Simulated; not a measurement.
# Ba2Nb2Cr2F2, PBE: a self-consistent calculation at fixed positions

Program: an electronic-structure code (development build), plane waves with its own PAW datasets. The cell is a known structure type with other elements put in, at an estimated volume. It was generated, and needn't be a real material.

## Input

Lengths are in Å, energies in eV and positions fractional. Keys for the starting density, mixing and convergence are left out.

```yaml
crystal:
  lattice:
    - [4.055144, 0.0, 0.0]
    - [0.0, 4.055144, 0.0]
    - [0.0, 0.0, 9.227165]
  atoms:
    - { symbol: Ba, position: [0.25, 0.25, 0.33177] }
    - { symbol: Ba, position: [0.75, 0.75, 0.66823] }
    - { symbol: Nb, position: [0.25, 0.75, 0.0] }
    - { symbol: Nb, position: [0.75, 0.25, 0.0] }
    - { symbol: Cr, position: [0.75, 0.75, 0.1491] }
    - { symbol: Cr, position: [0.25, 0.25, 0.8509] }
    - { symbol: F, position: [0.25, 0.75, 0.5] }
    - { symbol: F, position: [0.75, 0.25, 0.5] }
kpoints:
  mp_grid: { grid: [5, 5, 2], shift: [0.0, 0.0, 0.5] }
magnetization:
  spin_polarized: false
scf:
  occupations: { method: fermi_dirac, width: 0.0222 }
  lower_state_search: "off"
hamiltonian:
  pseudopotentials: { kind: paw }
  xc: pbe
basis:
  ecutwfc: 420
```

## Result

- Free energy: -29375.9061 eV per cell, -3671.9883 eV per atom (its zero depends on the PAW datasets)
- Energy extrapolated to zero smearing: -29375.8998 eV per cell
- Valence electrons: 88
- k-points at the start of the run: 6
- Spin: not polarised

Electrons near each atom are the smooth valence density's integral over a sphere (radii in Å: Ba 1.40, Nb 1.40, Cr 1.40, F 0.96). The spheres may overlap, only waves up to 11 Å⁻¹ are summed, and the values aren't ionic charges.

| Atom | Electrons |
|---|---|
| Ba 1 | 7.48 |
| Ba 2 | 7.48 |
| Nb 3 | 11.83 |
| Nb 4 | 11.83 |
| Cr 5 | 13.85 |
| Cr 6 | 13.85 |
| F 7 | 6.73 |
| F 8 | 6.73 |

Long-wave Fourier components of the smooth valence density, as its integral over the cell times exp(-iG·r), in electrons:

| h k l | d, Å | Re | Im |
|---|---|---|---|
| 0 0 1 | 9.227 | 17.7 | 0.00 |
| 0 0 2 | 4.614 | 19.1 | 0.00 |
| 0 1 1 | 3.712 | 8.68 | 0.00 |
| 0 1 -1 | 3.712 | -8.68 | 0.00 |
| 1 0 1 | 3.712 | 8.68 | 0.00 |
| 1 0 -1 | 3.712 | -8.68 | 0.00 |
| 0 0 3 | 3.076 | -8.32 | 0.00 |
| 0 1 2 | 3.046 | 24.5 | 0.00 |
| 0 1 -2 | 3.046 | -24.5 | 0.00 |
| 1 0 2 | 3.046 | 24.5 | 0.00 |
| 1 0 -2 | 3.046 | -24.5 | 0.00 |
| 1 1 0 | 2.867 | -0.81 | 0.00 |
| 1 -1 0 | 2.867 | 0.81 | 0.00 |
| 1 1 1 | 2.738 | -6.00 | 0.00 |

This state isn't known to be the ground state.
